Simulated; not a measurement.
# Ba4Ca2Mo2O11F, a composed functional: a self-consistent calculation at fixed positions

Program: an electronic-structure code (development build), plane waves with its own PAW datasets. The cell is a crystal's, with a point defect. It was generated, and needn't be a real material.

## Input

Lengths are in Å, energies in eV and positions fractional. Keys for the starting density, mixing and convergence are left out.

```yaml
crystal:
  lattice:
    - [-4.094426, 8.227392, 4.283677]
    - [4.051664, 0.001494, 4.237927]
    - [4.032067, 4.071971, 0.021092]
  atoms:
    - { symbol: Ba, position: [0.108665, 0.338502, 0.295832] }
    - { symbol: Ba, position: [0.616221, 0.901253, 0.249955] }
    - { symbol: Ba, position: [0.372897, 0.130285, 0.740177] }
    - { symbol: Ba, position: [0.838138, 0.558719, 0.812149] }
    - { symbol: Ca, position: [0.986051, 0.981836, 0.037205] }
    - { symbol: Ca, position: [0.506851, 0.492386, 0.990632] }
    - { symbol: Mo, position: [0.240366, 0.711598, 0.519875] }
    - { symbol: Mo, position: [0.745468, 0.238497, 0.491526] }
    - { symbol: O, position: [0.362043, 0.618399, 0.317729] }
    - { symbol: O, position: [0.845462, 0.07935, 0.325823] }
    - { symbol: O, position: [0.138614, 0.865863, 0.294333] }
    - { symbol: O, position: [0.642978, 0.368881, 0.261111] }
    - { symbol: F, position: [0.136029, 0.854015, 0.687276] }
    - { symbol: O, position: [0.632988, 0.368422, 0.761686] }
    - { symbol: O, position: [0.385182, 0.631902, 0.729602] }
    - { symbol: O, position: [0.834214, 0.134827, 0.741874] }
    - { symbol: O, position: [0.124357, 0.369435, 0.723186] }
    - { symbol: O, position: [0.635134, 0.890484, 0.710885] }
    - { symbol: O, position: [0.344809, 0.078117, 0.318632] }
    - { symbol: O, position: [0.867223, 0.59692, 0.303019] }
kpoints:
  mp_grid: { grid: [2, 4, 4], shift: [0.5, 0.5, 0.5] }
magnetization:
  spin_polarized: false
scf:
  occupations: { method: fermi_dirac }
  lower_state_search: "off"
hamiltonian:
  pseudopotentials: { kind: paw }
  xc: { exchange: r2scan, correlation: pbe }
total_charge: -2
basis:
  ecutwfc: 500
```

## Result

- Free energy: -44492.9585 eV per cell, -2224.6479 eV per atom (its zero depends on the PAW datasets)
- Energy extrapolated to zero smearing: -44492.8179 eV per cell
- Valence electrons: 163
- k-points at the start of the run: 16
- Spin: not polarised

Electrons near each atom are the smooth valence density's integral over a sphere (radii in Å: Ba 1.40, Ca 1.40, Mo 1.40, O 0.95, F 0.96). The spheres may overlap, only waves up to 11 Å⁻¹ are summed, and the values aren't ionic charges.

| Atom | Electrons |
|---|---|
| Ba 1 | 7.45 |
| Ba 2 | 7.46 |
| Ba 3 | 7.42 |
| Ba 4 | 7.52 |
| Ca 5 | 8.92 |
| Ca 6 | 9.28 |
| Mo 7 | 15.13 |
| Mo 8 | 14.68 |
| O 9 | 5.95 |
| O 10 | 5.95 |
| O 11 | 5.90 |
| O 12 | 5.94 |
| F 13 | 7.02 |
| O 14 | 5.85 |
| O 15 | 5.78 |
| O 16 | 5.91 |
| O 17 | 5.81 |
| O 18 | 5.82 |
| O 19 | 5.78 |
| O 20 | 5.77 |

Long-wave Fourier components of the smooth valence density, as its integral over the cell times exp(-iG·r), in electrons:

| h k l | d, Å | Re | Im |
|---|---|---|---|
| 1 0 0 | 9.595 | -1.32 | 3.44 |
| 0 1 0 | 5.063 | -0.15 | -1.78 |
| 1 0 1 | 4.919 | -1.25 | 2.82 |
| 0 1 1 | 4.902 | -2.77 | -6.65 |
| 2 0 0 | 4.797 | -18.7 | -3.69 |
| 1 1 1 | 4.763 | -9.30 | -2.21 |
| 1 -1 0 | 4.763 | -13.1 | 0.56 |
| 0 0 1 | 4.732 | -21.8 | 1.49 |
| 1 1 0 | 4.239 | 34.9 | 1.20 |
| 2 0 1 | 4.092 | 35.1 | -0.81 |
| 1 -1 -1 | 4.052 | 33.9 | -3.31 |
| 2 1 1 | 3.828 | -0.55 | 5.19 |
| 1 0 -1 | 3.787 | -3.16 | 10.4 |
| 2 -1 0 | 3.756 | -1.07 | -3.04 |

This state isn't known to be the ground state.
